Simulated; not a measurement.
# PbHg3Se4Cu4Cl4, a composed functional: a self-consistent calculation at fixed positions

Program: an electronic-structure code (development build), plane waves with its own PAW datasets. The cell is a crystal's, with a point defect. It was generated, and needn't be a real material.

## Input

Lengths are in Å, energies in eV and positions fractional. Keys for the starting density, mixing and convergence are left out.

```yaml
crystal:
  lattice:
    - [7.002565, 0.135111, -0.066771]
    - [0.248184, 12.87199, -0.52332]
    - [-0.040889, -0.174463, 4.160764]
  atoms:
    - { symbol: Pb, position: [0.116549, 0.255043, 0.960204] }
    - { symbol: Hg, position: [0.895882, 0.753976, 0.008183] }
    - { symbol: Hg, position: [0.602209, 0.222478, 0.980057] }
    - { symbol: Hg, position: [0.390498, 0.751155, 0.949334] }
    - { symbol: Se, position: [0.333225, 0.102351, 0.008032] }
    - { symbol: Se, position: [0.67086, 0.899532, 0.984177] }
    - { symbol: Se, position: [0.851347, 0.405293, 0.965483] }
    - { symbol: Se, position: [0.138719, 0.621581, 0.011564] }
    - { symbol: Cu, position: [0.257161, 0.040231, 0.50119] }
    - { symbol: Cu, position: [0.775584, 0.950932, 0.536582] }
    - { symbol: Cu, position: [0.721015, 0.439873, 0.394501] }
    - { symbol: Cu, position: [0.262157, 0.554576, 0.504785] }
    - { symbol: Cl, position: [0.382558, 0.384245, 0.4606] }
    - { symbol: Cl, position: [0.609596, 0.614305, 0.535937] }
    - { symbol: Cl, position: [0.85039, 0.116205, 0.467253] }
    - { symbol: Cl, position: [0.145956, 0.879289, 0.534391] }
kpoints:
  mp_grid: { grid: [3, 2, 4], shift: [0.5, 0.0, 0.0] }
magnetization:
  spin_polarized: false
scf:
  occupations: { method: fermi_dirac }
  lower_state_search: "off"
hamiltonian:
  pseudopotentials: { kind: paw }
  xc: { exchange: { pbe: 0.1, rpw86: 0.9 }, correlation: vwn5 }
basis:
  ecutwfc: 420
```

## Result

- Free energy: -107359.3510 eV per cell, -6709.9594 eV per atom (its zero depends on the PAW datasets)
- Energy extrapolated to zero smearing: -107359.2908 eV per cell
- Valence electrons: 242
- k-points at the start of the run: 14
- Spin: not polarised

Electrons near each atom are the smooth valence density's integral over a sphere (radii in Å: Pb 1.40, Hg 1.40, Se 1.40, Cu 1.40, Cl 1.28). The spheres may overlap, only waves up to 11 Å⁻¹ are summed, and the values aren't ionic charges.

| Atom | Electrons |
|---|---|
| Pb 1 | 12.05 |
| Hg 2 | 18.72 |
| Hg 3 | 18.53 |
| Hg 4 | 18.56 |
| Se 5 | 15.40 |
| Se 6 | 15.29 |
| Se 7 | 15.39 |
| Se 8 | 15.29 |
| Cu 9 | 18.67 |
| Cu 10 | 18.73 |
| Cu 11 | 18.82 |
| Cu 12 | 18.51 |
| Cl 13 | 6.27 |
| Cl 14 | 6.27 |
| Cl 15 | 6.27 |
| Cl 16 | 6.28 |

Long-wave Fourier components of the smooth valence density, as its integral over the cell times exp(-iG·r), in electrons:

| h k l | d, Å | Re | Im |
|---|---|---|---|
| 0 1 0 | 12.832 | 5.13 | 8.71 |
| 1 0 0 | 6.998 | -5.80 | 2.48 |
| 0 2 0 | 6.416 | 9.78 | -2.55 |
| 1 1 0 | 6.243 | -3.15 | 10.3 |
| 1 -1 0 | 6.049 | -15.5 | -8.23 |
| 1 2 0 | 4.820 | -62.4 | 5.87 |
| 1 -2 0 | 4.644 | 65.1 | -5.13 |
| 0 3 0 | 4.277 | 0.29 | -9.71 |
| 0 0 1 | 4.150 | 25.0 | 5.04 |
| 0 1 -1 | 4.047 | 6.65 | -6.23 |
| 0 1 1 | 3.857 | -6.18 | 17.0 |
| 1 3 0 | 3.712 | 11.8 | -10.4 |
| 0 2 -1 | 3.622 | -87.2 | 5.91 |
| 1 0 -1 | 3.596 | -4.18 | 8.08 |

This state isn't known to be the ground state.
